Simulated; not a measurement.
# PdSe, a composed functional: a self-consistent calculation at fixed positions

Program: an electronic-structure code (development build), plane waves with its own PAW datasets. The cell is a known structure type with other elements put in, then strained and with its atoms displaced. It was generated, and needn't be a real material.

## Input

Lengths are in Å, energies in eV and positions fractional. Keys for the starting density, mixing and convergence are left out.

```yaml
crystal:
  lattice:
    - [0.030317, 2.546122, 2.752903]
    - [2.681225, -0.012073, 2.795294]
    - [2.635876, 2.543163, 0.033276]
  atoms:
    - { symbol: Pd, position: [0.952517, 0.072601, 0.041449], spin: 1.0 }
    - { symbol: Se, position: [0.460322, 0.435497, 0.523902], spin: 0.0 }
kpoints:
  mp_grid: { grid: [4, 4, 4], shift: [0, 0, 0] }
magnetization:
  spin_polarized: true
scf:
  occupations: { method: cold, width: 0.056 }
hamiltonian:
  pseudopotentials: { kind: paw }
  xc: { preset: r2scan0, exx: 0.236 }
basis:
  ecutwfc: 500
```

## Result

The hybrid ran on the mesh above. Its free energy and density were then corrected to a 6×6×6 mesh, by adding the change that an r2SCAN run showed between the two meshes.

- Free energy: -12461.9102 eV per cell, -6230.9551 eV per atom (its zero depends on the PAW datasets)
- Valence electrons: 34
- k-points at the start of the run: 36
- Spin: collinear, with every site's spin moment under 0.01 μB

Electrons near each atom are the smooth valence density's integral over a sphere (radii in Å: Pd 1.40, Se 1.40). The spheres may overlap, only waves up to 11 Å⁻¹ are summed, and the values aren't ionic charges.

| Atom | Electrons |
|---|---|
| Pd 1 | 17.48 |
| Se 2 | 15.26 |

Long-wave Fourier components of the smooth valence density, as the integral over the cell of the density times exp(-iG·r), in electrons:

| h k l | d, Å | Re | Im |
|---|---|---|---|
| 0 1 0 | 3.093 | 0.55 | -9.66 |
| 1 1 1 | 3.073 | 1.22 | -10.2 |
| 1 0 0 | 3.031 | 0.65 | 0.78 |
| 0 0 1 | 3.026 | 0.56 | -1.41 |
| 1 1 0 | 2.757 | 18.8 | 4.46 |
| 0 1 1 | 2.643 | 17.4 | -4.45 |
| 1 0 1 | 2.551 | 19.6 | 1.33 |
| 1 2 1 | 1.935 | 9.10 | 0.46 |
| 1 0 -1 | 1.881 | 12.5 | 6.47 |
| 0 1 -1 | 1.875 | 12.8 | 2.53 |
| 2 1 1 | 1.869 | 11.9 | 4.15 |
| 1 -1 0 | 1.841 | 11.8 | 3.36 |
| 1 1 2 | 1.830 | 11.6 | -1.60 |
| 1 2 0 | 1.659 | 1.22 | -8.57 |

This state isn't known to be the ground state.
